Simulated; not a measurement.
# Cu2Hf2V2O8, r2SCAN: a self-consistent calculation at fixed positions

Program: an electronic-structure code (development build), plane waves with its own PAW datasets. The cell is a known structure type with other elements put in, at an estimated volume. It was generated, and needn't be a real material.

## Input

Lengths are in Å, energies in eV and positions fractional. Keys for the starting density, mixing and convergence are left out.

```yaml
crystal:
  lattice:
    - [3.0269639, 4.60661281, 0.0]
    - [3.0269639, -4.60661281, 0.0]
    - [0.0, 0.0, -6.70566431]
  atoms:
    - { symbol: Cu, position: [0.3223, 0.6777, 0.25] }
    - { symbol: Cu, position: [0.6777, 0.3223, 0.75] }
    - { symbol: Hf, position: [0.0, 0.0, 0.5] }
    - { symbol: Hf, position: [0.0, 0.0, 0.0] }
    - { symbol: V, position: [0.64184, 0.35816, 0.25] }
    - { symbol: V, position: [0.35816, 0.64184, 0.75] }
    - { symbol: O, position: [0.7221, 0.7725, 0.75] }
    - { symbol: O, position: [0.2779, 0.2275, 0.25] }
    - { symbol: O, position: [0.7725, 0.7221, 0.25] }
    - { symbol: O, position: [0.2275, 0.2779, 0.75] }
    - { symbol: O, position: [0.2438, 0.7562, 0.5375] }
    - { symbol: O, position: [0.7562, 0.2438, 0.0375] }
    - { symbol: O, position: [0.7562, 0.2438, 0.4625] }
    - { symbol: O, position: [0.2438, 0.7562, 0.9625] }
kpoints:
  mp_grid: { grid: [4, 4, 3], shift: [0.5, 0.5, 0.0] }
magnetization:
  spin_polarized: false
scf:
  occupations: { method: methfessel_paxton, width: 0.2657 }
  lower_state_search: "off"
hamiltonian:
  pseudopotentials: { kind: paw }
  xc: r2scan
basis:
  ecutwfc: 500
```

## Result

- Free energy: -55119.9828 eV per cell, -3937.1416 eV per atom (its zero depends on the PAW datasets)
- Energy extrapolated to zero smearing: -55119.9597 eV per cell
- Valence electrons: 164
- k-points at the start of the run: 12
- Spin: not polarised

Electrons near each atom are the smooth valence density's integral over a sphere (radii in Å: Cu 1.40, Hf 1.40, V 1.40, O 0.95). The spheres may overlap, only waves up to 11 Å⁻¹ are summed, and the values aren't ionic charges.

| Atom | Electrons |
|---|---|
| Cu 1 | 18.33 |
| Cu 2 | 18.33 |
| Hf 3 | 23.77 |
| Hf 4 | 23.77 |
| V 5 | 13.71 |
| V 6 | 13.71 |
| O 7 | 5.73 |
| O 8 | 5.73 |
| O 9 | 5.73 |
| O 10 | 5.73 |
| O 11 | 5.73 |
| O 12 | 5.73 |
| O 13 | 5.73 |
| O 14 | 5.73 |

Long-wave Fourier components of the smooth valence density, as its integral over the cell times exp(-iG·r), in electrons:

| h k l | d, Å | Re | Im |
|---|---|---|---|
| 0 1 0 | 5.059 | 15.9 | 0.00 |
| 1 0 0 | 5.059 | 15.9 | 0.00 |
| 1 -1 0 | 4.607 | 16.3 | 0.00 |
| 0 1 1 | 4.039 | 9.04 | 0.00 |
| 0 1 -1 | 4.039 | -9.04 | 0.00 |
| 1 0 1 | 4.039 | -9.04 | 0.00 |
| 1 0 -1 | 4.039 | 9.04 | 0.00 |
| 1 -1 1 | 3.797 | 0.66 | 0.00 |
| 1 -1 -1 | 3.797 | -0.66 | 0.00 |
| 0 0 2 | 3.353 | -13.5 | 0.00 |
| 1 1 0 | 3.027 | 80.5 | 0.00 |
| 0 1 2 | 2.795 | 56.2 | 0.00 |
| 0 1 -2 | 2.795 | 56.2 | 0.00 |
| 1 0 2 | 2.795 | 56.2 | 0.00 |

This state isn't known to be the ground state.
